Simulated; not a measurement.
# LaB6, a composed functional: a self-consistent calculation at fixed positions

Program: an electronic-structure code (development build), plane waves with its own PAW datasets. The cell is a known structure type with other elements put in, at an estimated volume. It was generated, and needn't be a real material.

## Input

Lengths are in Å, energies in eV and positions fractional. Keys for the starting density, mixing and convergence are left out.

```yaml
crystal:
  lattice:
    - [4.120764, 0.0, 0.0]
    - [0.0, 4.120764, 0.0]
    - [0.0, 0.0, 4.120764]
  atoms:
    - { symbol: La, position: [0.5, 0.5, 0.5] }
    - { symbol: B, position: [0.0, 0.0, 0.2992] }
    - { symbol: B, position: [0.0, 0.0, 0.7008] }
    - { symbol: B, position: [0.2992, 0.0, 0.0] }
    - { symbol: B, position: [0.7008, 0.0, 0.0] }
    - { symbol: B, position: [0.0, 0.2992, 0.0] }
    - { symbol: B, position: [0.0, 0.7008, 0.0] }
kpoints:
  mp_grid: { grid: [5, 5, 5], shift: [0.5, 0.5, 0.5] }
magnetization:
  spin_polarized: false
scf:
  occupations: { method: fermi_dirac }
  lower_state_search: "off"
hamiltonian:
  pseudopotentials: { kind: paw }
  xc: { exchange: { rpbe: 0.69, pbe: 0.31 }, correlation: pbe }
basis:
  ecutwfc: 420
```

## Result

- Free energy: -7200.5600 eV per cell, -1028.6514 eV per atom (its zero depends on the PAW datasets)
- Energy extrapolated to zero smearing: -7200.5394 eV per cell
- Valence electrons: 29
- k-points at the start of the run: 10
- Spin: not polarised

Electrons near each atom are the smooth valence density's integral over a sphere (radii in Å: La 1.40, B 1.15). The spheres may overlap, only waves up to 11 Å⁻¹ are summed, and the values aren't ionic charges.

| Atom | Electrons |
|---|---|
| La 1 | 8.22 |
| B 2 | 3.65 |
| B 3 | 3.65 |
| B 4 | 3.65 |
| B 5 | 3.65 |
| B 6 | 3.65 |
| B 7 | 3.65 |

Long-wave Fourier components of the smooth valence density, as its integral over the cell times exp(-iG·r), in electrons:

| h k l | d, Å | Re | Im |
|---|---|---|---|
| 0 0 1 | 4.121 | 0.75 | 0.00 |
| 0 1 0 | 4.121 | 0.75 | 0.00 |
| 1 0 0 | 4.121 | 0.75 | 0.00 |
| 0 1 1 | 2.914 | 4.83 | 0.00 |
| 0 1 -1 | 2.914 | 4.83 | 0.00 |
| 1 0 1 | 2.914 | 4.83 | 0.00 |
| 1 0 -1 | 2.914 | 4.83 | 0.00 |
| 1 1 0 | 2.914 | 4.83 | 0.00 |
| 1 -1 0 | 2.914 | 4.83 | 0.00 |
| 1 1 1 | 2.379 | -4.23 | 0.00 |
| 1 1 -1 | 2.379 | -4.23 | 0.00 |
| 1 -1 1 | 2.379 | -4.23 | 0.00 |
| 1 -1 -1 | 2.379 | -4.23 | 0.00 |
| 0 0 2 | 2.060 | 3.05 | 0.00 |

This state isn't known to be the ground state.
